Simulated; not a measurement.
# Zn5Tl4, a composed functional: a self-consistent calculation at fixed positions

Program: an electronic-structure code (development build), plane waves with its own PAW datasets. The cell is a known structure type with other elements put in, at an estimated volume, with no exact symmetry. It was generated, and needn't be a real material.

## Input

Lengths are in Å, energies in eV and positions fractional. Keys for the starting density, mixing and convergence are left out.

```yaml
crystal:
  lattice:
    - [-0.10478178, -0.05153873, 3.84552285]
    - [5.03833321, -5.32385451, 1.84918748]
    - [5.3855978, 5.56633732, -2.13876846]
  atoms:
    - { symbol: Zn, position: [0.386407, 0.018773, 0.67975] }
    - { symbol: Zn, position: [0.34199, 0.374221, 0.996348] }
    - { symbol: Zn, position: [0.676186, 0.012851, 0.356664] }
    - { symbol: Zn, position: [0.668078, 0.65715, 0.996523] }
    - { symbol: Tl, position: [0.97922, 0.343766, 0.369766] }
    - { symbol: Tl, position: [0.419697, 0.631991, 0.37475] }
    - { symbol: Tl, position: [0.992596, 0.687525, 0.626529] }
    - { symbol: Tl, position: [0.643941, 0.335781, 0.659161] }
    - { symbol: Zn, position: [0.911783, 0.027003, 0.974054] }
kpoints:
  mp_grid: { grid: [5, 3, 3], shift: [0.5, 0.5, 0.0] }
magnetization:
  spin_polarized: false
scf:
  occupations: { method: fermi_dirac, width: 0.0207 }
  lower_state_search: "off"
hamiltonian:
  pseudopotentials: { kind: paw }
  xc: { exchange: { slater: 0.48, rpbe: 0.52 }, correlation: pbe }
basis:
  ecutwfc: 420
```

## Result

- Free energy: -61402.1104 eV per cell, -6822.4567 eV per atom (its zero depends on the PAW datasets)
- Energy extrapolated to zero smearing: -61402.1079 eV per cell
- Valence electrons: 112
- k-points at the start of the run: 23
- Spin: not polarised

Electrons near each atom are the smooth valence density's integral over a sphere (radii in Å: Zn 1.40, Tl 1.40). The spheres may overlap, only waves up to 11 Å⁻¹ are summed, and the values aren't ionic charges.

| Atom | Electrons |
|---|---|
| Zn 1 | 11.01 |
| Zn 2 | 10.91 |
| Zn 3 | 10.87 |
| Zn 4 | 10.87 |
| Tl 5 | 11.40 |
| Tl 6 | 11.47 |
| Tl 7 | 11.42 |
| Tl 8 | 11.34 |
| Zn 9 | 10.86 |

Long-wave Fourier components of the smooth valence density, as its integral over the cell times exp(-iG·r), in electrons:

| h k l | d, Å | Re | Im |
|---|---|---|---|
| 0 0 1 | 7.675 | -8.76 | 5.03 |
| 0 1 0 | 7.341 | -5.27 | -3.04 |
| 0 1 -1 | 5.414 | 0.15 | -5.29 |
| 0 1 1 | 5.202 | 1.01 | 3.64 |
| 0 0 2 | 3.837 | 15.3 | 6.55 |
| 0 2 0 | 3.670 | 9.46 | -5.15 |
| 1 0 -1 | 3.668 | -3.17 | 2.17 |
| 1 1 -1 | 3.648 | 5.40 | 3.73 |
| 1 0 0 | 3.592 | -8.74 | 11.3 |
| 1 1 0 | 3.541 | 0.06 | 6.10 |
| 0 1 -2 | 3.458 | -10.8 | 2.44 |
| 0 2 -1 | 3.364 | 4.70 | 2.37 |
| 0 1 2 | 3.346 | -6.33 | 4.72 |
| 0 2 1 | 3.261 | 2.87 | -1.75 |

This state isn't known to be the ground state.
